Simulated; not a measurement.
# Lu2I2O2, PBE0: a self-consistent calculation at fixed positions

Program: an electronic-structure code (development build), plane waves with its own PAW datasets. The cell is strained, with displaced atoms. It was generated, and needn't be a real material.

## Input

Lengths are in Å, energies in eV and positions fractional. Keys for the starting density, mixing and convergence are left out.

```yaml
crystal:
  lattice:
    - [3.894075, -0.000514, 0.000237]
    - [-0.000514, 3.895503, -0.010996]
    - [0.000563, -0.026186, 9.311803]
  atoms:
    - { symbol: Lu, position: [0.792045, 0.716908, 0.390381] }
    - { symbol: Lu, position: [0.240735, 0.317795, 0.593713] }
    - { symbol: I, position: [0.270084, 0.202871, 0.181438] }
    - { symbol: I, position: [0.675291, 0.751224, 0.833297] }
    - { symbol: O, position: [0.763918, 0.179716, 0.503092] }
    - { symbol: O, position: [0.238874, 0.74457, 0.475395] }
kpoints:
  mp_grid: { grid: [3, 3, 1], shift: [0, 0, 0] }
magnetization:
  spin_polarized: false
scf:
  occupations: { method: cold, width: 0.0217 }
hamiltonian:
  pseudopotentials: { kind: paw }
  xc: pbe0
basis:
  ecutwfc: 420
```

## Result

The hybrid ran on the mesh above. Its free energy and density were then corrected to a 5×5×2 mesh, by adding the change that a PBE run showed between the two meshes.

- Free energy: -45637.8422 eV per cell, -7606.3070 eV per atom (its zero depends on the PAW datasets)
- Valence electrons: 96
- k-points at the start of the run: 5
- Spin: not polarised

Electrons near each atom are the smooth valence density's integral over a sphere (radii in Å: Lu 1.40, I 1.40, O 0.95). The spheres may overlap, only waves up to 11 Å⁻¹ are summed, and the values aren't ionic charges.

| Atom | Electrons |
|---|---|
| Lu 1 | 23.29 |
| Lu 2 | 23.10 |
| I 3 | 15.14 |
| I 4 | 15.10 |
| O 5 | 5.83 |
| O 6 | 5.93 |

Long-wave Fourier components of the smooth valence density, as its integral over the cell times exp(-iG·r), in electrons:

| h k l | d, Å | Re | Im |
|---|---|---|---|
| 0 0 1 | 9.312 | -34.9 | -3.37 |
| 0 0 2 | 4.656 | 7.08 | 4.16 |
| 0 1 0 | 3.896 | -6.37 | 2.34 |
| 1 0 0 | 3.894 | -0.08 | -1.87 |
| 0 1 -1 | 3.601 | 7.20 | 5.58 |
| 1 0 1 | 3.593 | -7.24 | -3.95 |
| 1 0 -1 | 3.592 | -10.2 | 7.71 |
| 0 1 1 | 3.587 | 10.7 | -4.03 |
| 0 0 3 | 3.104 | -17.6 | 2.77 |
| 0 1 -2 | 2.996 | 45.0 | -2.07 |
| 1 0 2 | 2.987 | -40.7 | -0.58 |
| 1 0 -2 | 2.987 | 50.9 | -1.76 |
| 0 1 2 | 2.979 | -52.0 | -0.57 |
| 1 -1 0 | 2.754 | 37.7 | 2.69 |

This state isn't known to be the ground state.
